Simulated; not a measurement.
# Re2Te6Mn2, PBE: a self-consistent calculation at fixed positions

Program: an electronic-structure code (development build), plane waves with its own PAW datasets. The cell is a known structure type with other elements put in, at an estimated volume. It was generated, and needn't be a real material.

## Input

Lengths are in Å, energies in eV and positions fractional. Keys for the starting density, mixing and convergence are left out.

```yaml
crystal:
  lattice:
    - [7.511224, 0.0, 0.0]
    - [0.0, 3.676008, 0.0]
    - [-3.316935, 0.0, 9.546404]
  atoms:
    - { symbol: Re, position: [0.3339, 0.3443, 0.30055] }
    - { symbol: Re, position: [0.6661, 0.8443, 0.69945] }
    - { symbol: Te, position: [0.9392, 0.362, 0.1864] }
    - { symbol: Te, position: [0.0608, 0.862, 0.8136] }
    - { symbol: Te, position: [0.4835, 0.863, 0.1588] }
    - { symbol: Te, position: [0.5165, 0.363, 0.8412] }
    - { symbol: Te, position: [0.7177, 0.367, 0.497] }
    - { symbol: Te, position: [0.2823, 0.867, 0.503] }
    - { symbol: Mn, position: [0.1151, 0.863, 0.0891] }
    - { symbol: Mn, position: [0.8849, 0.363, 0.9109] }
kpoints:
  mp_grid: { grid: [3, 5, 2], shift: [0.0, 0.0, 0.0] }
magnetization:
  spin_polarized: false
scf:
  occupations: { method: gaussian, width: 0.015 }
  lower_state_search: "off"
hamiltonian:
  pseudopotentials: { kind: paw }
  xc: pbe
basis:
  ecutwfc: 420
```

## Result

- Free energy: -71411.6055 eV per cell, -7141.1606 eV per atom (its zero depends on the PAW datasets)
- Energy extrapolated to zero smearing: -71411.6046 eV per cell
- Valence electrons: 156
- k-points at the start of the run: 12
- Spin: not polarised

Electrons near each atom are the smooth valence density's integral over a sphere (radii in Å: Re 1.40, Te 1.40, Mn 1.40). The spheres may overlap, only waves up to 11 Å⁻¹ are summed, and the values aren't ionic charges.

| Atom | Electrons |
|---|---|
| Re 1 | 13.40 |
| Re 2 | 13.40 |
| Te 3 | 14.14 |
| Te 4 | 14.14 |
| Te 5 | 14.11 |
| Te 6 | 14.11 |
| Te 7 | 14.04 |
| Te 8 | 14.04 |
| Mn 9 | 14.52 |
| Mn 10 | 14.52 |

Long-wave Fourier components of the smooth valence density, as its integral over the cell times exp(-iG·r), in electrons:

| h k l | d, Å | Re | Im |
|---|---|---|---|
| 0 0 1 | 9.546 | 13.5 | 0.00 |
| 1 0 0 | 7.095 | -0.16 | 0.00 |
| 1 0 -1 | 6.877 | 46.1 | 0.00 |
| 1 0 1 | 4.967 | -0.73 | 0.00 |
| 0 0 2 | 4.773 | -10.2 | 0.00 |
| 1 0 -2 | 4.747 | 6.71 | 0.00 |
| 2 0 -1 | 3.752 | 21.8 | 0.00 |
| 2 0 0 | 3.548 | 10.1 | 0.00 |
| 1 0 2 | 3.468 | 4.80 | 0.00 |
| 2 0 -2 | 3.438 | -14.3 | 0.00 |
| 0 1 1 | 3.430 | -7.38 | 3.41 |
| 0 1 -1 | 3.430 | 7.38 | -3.41 |
| 1 0 -3 | 3.342 | 4.64 | 0.00 |
| 1 1 0 | 3.264 | 20.0 | -20.2 |

This state isn't known to be the ground state.
